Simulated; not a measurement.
# SrSn2P2, a composed functional: a self-consistent calculation at fixed positions

Program: an electronic-structure code (development build), plane waves with its own PAW datasets. The cell is a known structure type with other elements put in, at an estimated volume, with no exact symmetry. It was generated, and needn't be a real material.

## Input

Lengths are in Å, energies in eV and positions fractional. Keys for the starting density, mixing and convergence are left out.

```yaml
crystal:
  lattice:
    - [2.07785347, 3.5244138, 0.00720261]
    - [-2.02480781, 3.49378777, -0.01517523]
    - [0.02973864, -2.34915522, 8.54574851]
  atoms:
    - { symbol: Sr, position: [0.983891, 0.026315, 0.985717] }
    - { symbol: Sn, position: [0.220025, 0.20106, 0.622962] }
    - { symbol: Sn, position: [0.790972, 0.787509, 0.380345] }
    - { symbol: P, position: [0.403174, 0.386122, 0.224633] }
    - { symbol: P, position: [0.583254, 0.592871, 0.754257] }
kpoints:
  mp_grid: { grid: [5, 5, 2], shift: [0.0, 0.5, 0.0] }
magnetization:
  spin_polarized: false
scf:
  occupations: { method: methfessel_paxton, width: 0.174 }
  lower_state_search: "off"
hamiltonian:
  pseudopotentials: { kind: paw }
  xc:
    exchange: { pbe: { weight: 1.0, kappa: 0.479, mu: 0.1923 } }
    correlation: pbe
basis:
  ecutwfc: 420
```

## Result

- Free energy: -17004.7198 eV per cell, -3400.9440 eV per atom (its zero depends on the PAW datasets)
- Energy extrapolated to zero smearing: -17004.7200 eV per cell
- Valence electrons: 48
- k-points at the start of the run: 26
- Spin: not polarised

Electrons near each atom are the smooth valence density's integral over a sphere (radii in Å: Sr 1.40, Sn 1.40, P 1.39). The spheres may overlap, only waves up to 11 Å⁻¹ are summed, and the values aren't ionic charges.

| Atom | Electrons |
|---|---|
| Sr 1 | 8.07 |
| Sn 2 | 12.32 |
| Sn 3 | 12.21 |
| P 4 | 4.46 |
| P 5 | 4.58 |

Long-wave Fourier components of the smooth valence density, as its integral over the cell times exp(-iG·r), in electrons:

| h k l | d, Å | Re | Im |
|---|---|---|---|
| 0 0 1 | 8.543 | -9.05 | 1.02 |
| 0 0 2 | 4.271 | 1.40 | 0.33 |
| 1 0 0 | 3.535 | 5.39 | 0.23 |
| 0 1 0 | 3.481 | 6.41 | -0.98 |
| 1 1 -1 | 3.478 | 6.67 | -0.95 |
| 1 0 -1 | 3.427 | -7.59 | 0.38 |
| 0 1 -1 | 3.402 | -7.84 | -2.03 |
| 1 1 0 | 3.382 | -8.93 | -0.22 |
| 1 0 1 | 3.126 | 10.9 | 0.27 |
| 1 1 -2 | 3.081 | 9.74 | -0.95 |
| 0 1 1 | 3.070 | 9.87 | -0.52 |
| 0 1 -2 | 2.915 | 22.8 | -0.83 |
| 1 0 -2 | 2.915 | 23.3 | -0.84 |
| 1 1 1 | 2.892 | 22.8 | 0.55 |

This state isn't known to be the ground state.
